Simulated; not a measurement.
# Se2Ce2Si2, r2SCAN: a self-consistent calculation at fixed positions

Program: an electronic-structure code (development build), plane waves with its own PAW datasets. The cell is a known structure type with other elements put in, at an estimated volume. It was generated, and needn't be a real material.

## Input

Lengths are in Å, energies in eV and positions fractional. Keys for the starting density, mixing and convergence are left out.

```yaml
crystal:
  lattice:
    - [0.0, 4.382272, 0.0]
    - [4.382272, 0.0, 0.0]
    - [2.191136, 2.191136, -8.05032]
  atoms:
    - { symbol: Se, position: [0.5, 0.0, 0.0] }
    - { symbol: Se, position: [0.0, 0.5, 0.0] }
    - { symbol: Ce, position: [0.326, 0.326, 0.348] }
    - { symbol: Ce, position: [0.674, 0.674, 0.652] }
    - { symbol: Si, position: [0.124, 0.124, 0.752] }
    - { symbol: Si, position: [0.876, 0.876, 0.248] }
kpoints:
  mp_grid: { grid: [4, 4, 3], shift: [0.5, 0.5, 0.5] }
magnetization:
  spin_polarized: false
scf:
  occupations: { method: fermi_dirac }
  lower_state_search: standard
hamiltonian:
  pseudopotentials: { kind: paw }
  xc: r2scan
basis:
  ecutwfc: 500
```

## Result

- Free energy: -25414.3673 eV per cell, -4235.7279 eV per atom (its zero depends on the PAW datasets)
- Energy extrapolated to zero smearing: -25414.1536 eV per cell
- Valence electrons: 64
- k-points at the start of the run: 16
- Spin: not polarised

Electrons near each atom are the smooth valence density's integral over a sphere (radii in Å: Se 1.40, Ce 1.40, Si 1.40). The spheres may overlap, only waves up to 11 Å⁻¹ are summed, and the values aren't ionic charges.

| Atom | Electrons |
|---|---|
| Se 1 | 14.83 |
| Se 2 | 14.83 |
| Ce 3 | 9.19 |
| Ce 4 | 9.19 |
| Si 5 | 3.01 |
| Si 6 | 3.01 |

Long-wave Fourier components of the smooth valence density, as its integral over the cell times exp(-iG·r), in electrons:

| h k l | d, Å | Re | Im |
|---|---|---|---|
| 0 0 1 | 8.050 | 18.2 | 0.00 |
| 0 1 0 | 4.228 | -3.47 | 0.00 |
| 0 1 1 | 4.228 | -3.47 | 0.00 |
| 1 0 0 | 4.228 | -3.47 | 0.00 |
| 1 0 1 | 4.228 | -3.47 | 0.00 |
| 0 0 2 | 4.025 | 17.1 | 0.00 |
| 0 1 2 | 3.394 | 8.62 | 0.00 |
| 0 1 -1 | 3.394 | 8.61 | 0.00 |
| 1 0 2 | 3.394 | 8.62 | 0.00 |
| 1 0 -1 | 3.394 | 8.61 | 0.00 |
| 1 1 1 | 3.099 | -10.6 | 0.00 |
| 1 -1 0 | 3.099 | -10.6 | 0.00 |
| 1 1 0 | 2.892 | -26.0 | 0.00 |
| 1 1 2 | 2.892 | -26.0 | 0.00 |

This state isn't known to be the ground state.
